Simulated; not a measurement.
# Ce2Ir4Si4, PBE: a self-consistent calculation at fixed positions

Program: an electronic-structure code (development build), plane waves with its own PAW datasets. The cell is strained, with displaced atoms. It was generated, and needn't be a real material.

## Input

Lengths are in Å, energies in eV and positions fractional. Keys for the starting density, mixing and convergence are left out.

```yaml
crystal:
  lattice:
    - [-1.943847, 2.066887, 5.145151]
    - [4.116871, 0.024452, 0.0823]
    - [0.048905, 8.253922, 0.025138]
  atoms:
    - { symbol: Ce, position: [0.952509, 0.012197, 0.995071] }
    - { symbol: Ce, position: [0.98212, 0.992455, 0.509066] }
    - { symbol: Ir, position: [0.545612, 0.248623, 0.626413] }
    - { symbol: Ir, position: [0.517262, 0.231464, 0.123175] }
    - { symbol: Ir, position: [0.497597, 0.767844, 0.858866] }
    - { symbol: Ir, position: [0.485305, 0.757499, 0.364043] }
    - { symbol: Si, position: [0.7243, 0.383071, 0.318657] }
    - { symbol: Si, position: [0.766826, 0.347468, 0.805368] }
    - { symbol: Si, position: [0.264812, 0.614051, 0.176687] }
    - { symbol: Si, position: [0.239948, 0.616706, 0.695741] }
kpoints:
  mp_grid: { grid: [4, 5, 3], shift: [0.0, 0.0, 0.0] }
magnetization:
  spin_polarized: false
scf:
  occupations: { method: fermi_dirac }
  lower_state_search: "off"
hamiltonian:
  pseudopotentials: { kind: paw }
  xc: pbe
basis:
  ecutwfc: 420
```

## Result

- Free energy: -63444.0340 eV per cell, -6344.4034 eV per atom (its zero depends on the PAW datasets)
- Energy extrapolated to zero smearing: -63443.8449 eV per cell
- Valence electrons: 108
- k-points at the start of the run: 31
- Spin: not polarised

Electrons near each atom are the smooth valence density's integral over a sphere (radii in Å: Ce 1.40, Ir 1.40, Si 1.40). The spheres may overlap, only waves up to 11 Å⁻¹ are summed, and the values aren't ionic charges.

| Atom | Electrons |
|---|---|
| Ce 1 | 9.40 |
| Ce 2 | 9.35 |
| Ir 3 | 16.27 |
| Ir 4 | 16.28 |
| Ir 5 | 16.26 |
| Ir 6 | 16.23 |
| Si 7 | 4.03 |
| Si 8 | 4.18 |
| Si 9 | 3.85 |
| Si 10 | 3.76 |

Long-wave Fourier components of the smooth valence density, as its integral over the cell times exp(-iG·r), in electrons:

| h k l | d, Å | Re | Im |
|---|---|---|---|
| 0 0 1 | 7.652 | -0.04 | 1.73 |
| 1 0 1 | 5.310 | -3.16 | 1.71 |
| 1 0 0 | 5.177 | -39.3 | 7.44 |
| 0 1 0 | 3.877 | 11.3 | -0.55 |
| 1 0 2 | 3.841 | 17.5 | 2.19 |
| 0 0 2 | 3.826 | 3.62 | -0.71 |
| 1 -1 0 | 3.772 | -2.09 | 3.73 |
| 1 0 -1 | 3.693 | 1.92 | -1.14 |
| 0 1 1 | 3.666 | 1.70 | -0.64 |
| 1 -1 1 | 3.589 | -0.65 | 0.91 |
| 0 1 -1 | 3.282 | 1.12 | -1.35 |
| 1 -1 -1 | 3.210 | 0.75 | 2.13 |
| 0 1 2 | 2.931 | -26.2 | -3.12 |
| 1 -1 2 | 2.897 | -25.1 | 0.55 |

This state isn't known to be the ground state.
